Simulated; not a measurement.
# Al2Ca3Li2, PBE: a self-consistent calculation at fixed positions

Program: an electronic-structure code (development build), plane waves with its own PAW datasets. The cell is a known structure type with other elements put in, then strained and with its atoms displaced. It was generated, and needn't be a real material.

## Input

Lengths are in Å, energies in eV and positions fractional. Keys for the starting density, mixing and convergence are left out.

```yaml
crystal:
  lattice:
    - [-0.013158, -0.006907, 4.509085]
    - [4.084888, -0.005996, -0.011502]
    - [2.035353, 9.082112, -2.27406]
  atoms:
    - { symbol: Al, position: [0.470776, 0.01017, 0.873784] }
    - { symbol: Al, position: [0.581191, 0.933168, 0.139037] }
    - { symbol: Ca, position: [0.148904, 0.799905, 0.376005] }
    - { symbol: Ca, position: [0.825868, 0.130015, 0.641469] }
    - { symbol: Ca, position: [0.00377, 0.535144, 0.996997] }
    - { symbol: Li, position: [0.407412, 0.673516, 0.700929] }
    - { symbol: Li, position: [0.632909, 0.389499, 0.258052] }
kpoints:
  mp_grid: { grid: [4, 5, 2], shift: [0.0, 0.5, 0.0] }
magnetization:
  spin_polarized: false
scf:
  occupations: { method: fermi_dirac }
  lower_state_search: "off"
hamiltonian:
  pseudopotentials: { kind: paw }
  xc: pbe
basis:
  ecutwfc: 420
```

## Result

- Free energy: -6933.8490 eV per cell, -990.5499 eV per atom (its zero depends on the PAW datasets)
- Energy extrapolated to zero smearing: -6933.7477 eV per cell
- Valence electrons: 42
- k-points at the start of the run: 22
- Spin: not polarised

Electrons near each atom are the smooth valence density's integral over a sphere (radii in Å: Al 1.40, Ca 1.40, Li 1.40). The spheres may overlap, only waves up to 11 Å⁻¹ are summed, and the values aren't ionic charges.

| Atom | Electrons |
|---|---|
| Al 1 | 2.13 |
| Al 2 | 2.18 |
| Ca 3 | 8.42 |
| Ca 4 | 8.44 |
| Ca 5 | 8.45 |
| Li 6 | 2.89 |
| Li 7 | 2.99 |

Long-wave Fourier components of the smooth valence density, as its integral over the cell times exp(-iG·r), in electrons:

| h k l | d, Å | Re | Im |
|---|---|---|---|
| 0 0 1 | 9.082 | -0.61 | 0.58 |
| 0 0 2 | 4.541 | 1.36 | -0.67 |
| 1 0 -1 | 4.379 | 6.36 | 1.15 |
| 1 0 0 | 4.373 | 8.64 | 1.36 |
| 0 1 0 | 3.988 | -0.18 | 4.05 |
| 0 1 1 | 3.983 | -3.51 | 2.55 |
| 1 0 -2 | 3.622 | -1.69 | -3.99 |
| 1 0 1 | 3.611 | -3.59 | -0.15 |
| 0 1 -1 | 3.391 | -13.5 | -2.73 |
| 0 1 2 | 3.381 | -13.6 | 0.13 |
| 1 -1 -1 | 3.036 | 7.95 | -1.78 |
| 0 0 3 | 3.027 | 15.5 | -0.32 |
| 1 1 0 | 3.019 | 7.63 | 3.45 |
| 1 -1 0 | 2.880 | -10.9 | -0.09 |

This state isn't known to be the ground state.
